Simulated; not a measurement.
# Cu2Bi2, a composed functional: a self-consistent calculation at fixed positions

Program: an electronic-structure code (development build), plane waves with its own PAW datasets. The cell is a known structure type with other elements put in, at an estimated volume. It was generated, and needn't be a real material.

## Input

Lengths are in Å, energies in eV and positions fractional. Keys for the starting density, mixing and convergence are left out.

```yaml
crystal:
  lattice:
    - [4.309835, 0.0, 0.0]
    - [-2.154918, 3.732427, 0.0]
    - [0.0, 0.0, 6.133998]
  atoms:
    - { symbol: Cu, position: [0.0, 0.0, 0.0], spin: 1.0 }
    - { symbol: Cu, position: [0.0, 0.0, 0.5], spin: -1.0 }
    - { symbol: Bi, position: [0.33333, 0.66667, 0.25], spin: 0.0 }
    - { symbol: Bi, position: [0.66666, 0.33333, 0.75], spin: 0.0 }
kpoints:
  mp_grid: { grid: [3, 3, 2], shift: [0, 0, 0] }
magnetization:
  spin_polarized: true
scf:
  occupations: { method: fermi_dirac }
hamiltonian:
  pseudopotentials: { kind: paw }
  xc:
    exchange: hjs_pbesol
    correlation: pbesol
    exx: { coeff: 0.185, omega: 0.265 }
basis:
  ecutwfc: 420
```

## Result

The hybrid ran on the mesh above. Its free energy and density were then corrected to a 5×5×3 mesh, by adding the change that a PBEsol run showed between the two meshes.

- Free energy: -37738.4054 eV per cell, -9434.6013 eV per atom (its zero depends on the PAW datasets)
- Valence electrons: 68
- k-points at the start of the run: 6
- Spin: collinear
- Total spin moment of the cell: about -0.8 μB

Electrons near each atom are the smooth valence density's integral over a sphere (radii in Å: Cu 1.40, Bi 1.40). The spheres may overlap, only waves up to 11 Å⁻¹ are summed, and the values aren't ionic charges. The spin moments are the program's own, from other spheres that don't overlap.

| Atom | Electrons | Spin moment, μB |
|---|---|---|
| Cu 1 | 18.30 | -0.08 |
| Cu 2 | 18.30 | -0.08 |
| Bi 3 | 12.69 | -0.13 |
| Bi 4 | 12.69 | -0.13 |

Long-wave Fourier components of the smooth valence density, as the integral over the cell of the density times exp(-iG·r), in electrons:

| h k l | d, Å | Re | Im |
|---|---|---|---|
| 0 1 0 | 3.732 | 22.1 | 0.00 |
| 1 0 0 | 3.732 | 22.1 | 0.00 |
| 1 -1 0 | 3.732 | 22.1 | 0.00 |
| 1 0 1 | 3.188 | -14.5 | 0.00 |
| 1 0 -1 | 3.188 | 14.5 | 0.00 |
| 0 1 1 | 3.188 | 14.5 | 0.00 |
| 0 1 -1 | 3.188 | -14.5 | 0.00 |
| 1 -1 1 | 3.188 | 14.5 | 0.00 |
| 1 -1 -1 | 3.188 | -14.5 | 0.00 |
| 0 0 2 | 3.067 | 13.3 | 0.00 |
| 0 1 2 | 2.370 | 31.5 | 0.00 |
| 0 1 -2 | 2.370 | 31.5 | 0.00 |
| 1 0 2 | 2.370 | 31.5 | 0.00 |
| 1 0 -2 | 2.370 | 31.5 | 0.00 |

This state isn't known to be the ground state. The atoms' spin moments are those before the correction to the finer mesh.
